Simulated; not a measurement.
# SrAsHSnNa3OBr, r2SCAN: a self-consistent calculation at fixed positions

Program: an electronic-structure code (development build), plane waves with its own PAW datasets. The cell is a stack of two films. It was generated, and needn't be a real material.

## Input

Lengths are in Å, energies in eV and positions fractional. Keys for the starting density, mixing and convergence are left out.

```yaml
crystal:
  lattice:
    - [4.633933, 0.049344, -0.008303]
    - [-0.053314, -4.929605, 0.031882]
    - [-0.015974, -0.056768, 8.701591]
  atoms:
    - { symbol: Sr, position: [0.94863, 0.804238, 0.394084] }
    - { symbol: As, position: [0.937156, 0.354368, 0.07899] }
    - { symbol: H, position: [0.978507, 0.678697, 0.075746] }
    - { symbol: Sn, position: [0.465551, 0.224916, 0.243858] }
    - { symbol: Na, position: [0.635382, 0.122408, 0.615788] }
    - { symbol: Na, position: [0.122556, 0.139126, 0.858435] }
    - { symbol: Na, position: [0.62745, 0.637739, 0.863543] }
    - { symbol: O, position: [0.652363, 0.146363, 0.876149] }
    - { symbol: Br, position: [0.149764, 0.64109, 0.621859] }
kpoints:
  mp_grid: { grid: [4, 4, 2], shift: [0.0, 0.0, 0.0] }
magnetization:
  spin_polarized: false
scf:
  occupations: { method: fermi_dirac }
  lower_state_search: "off"
hamiltonian:
  pseudopotentials: { kind: paw }
  xc: r2scan
basis:
  ecutwfc: 500
```

## Result

- Free energy: -22302.8531 eV per cell, -2478.0948 eV per atom (its zero depends on the PAW datasets)
- Energy extrapolated to zero smearing: -22302.8243 eV per cell
- Valence electrons: 80
- k-points at the start of the run: 20
- Spin: not polarised

Electrons near each atom are the smooth valence density's integral over a sphere (radii in Å: Sr 1.40, As 1.40, H 0.66, Sn 1.40, Na 1.40, O 0.95, Br 1.40). The spheres may overlap, only waves up to 11 Å⁻¹ are summed, and the values aren't ionic charges.

| Atom | Electrons |
|---|---|
| Sr 1 | 8.27 |
| As 2 | 14.15 |
| H 3 | 0.66 |
| Sn 4 | 12.22 |
| Na 5 | 8.35 |
| Na 6 | 8.55 |
| Na 7 | 8.30 |
| O 8 | 5.56 |
| Br 9 | 6.33 |

Long-wave Fourier components of the smooth valence density, as its integral over the cell times exp(-iG·r), in electrons:

| h k l | d, Å | Re | Im |
|---|---|---|---|
| 0 0 1 | 8.701 | 11.2 | 1.52 |
| 0 1 0 | 4.928 | 1.73 | -19.7 |
| 1 0 0 | 4.633 | 2.79 | 11.2 |
| 0 0 2 | 4.351 | -3.41 | 3.10 |
| 0 1 1 | 4.312 | -14.6 | -9.96 |
| 0 1 -1 | 4.265 | -1.60 | -19.3 |
| 1 0 -1 | 4.095 | 8.10 | 6.82 |
| 1 0 1 | 4.084 | 1.77 | 1.65 |
| 1 -1 0 | 3.412 | -7.60 | -6.37 |
| 1 1 0 | 3.340 | -4.92 | 4.88 |
| 0 1 2 | 3.283 | -14.5 | 12.7 |
| 0 1 -2 | 3.241 | 5.41 | -1.95 |
| 1 -1 -1 | 3.189 | 12.5 | 4.88 |
| 1 0 -2 | 3.177 | 14.3 | 8.83 |

This state isn't known to be the ground state.
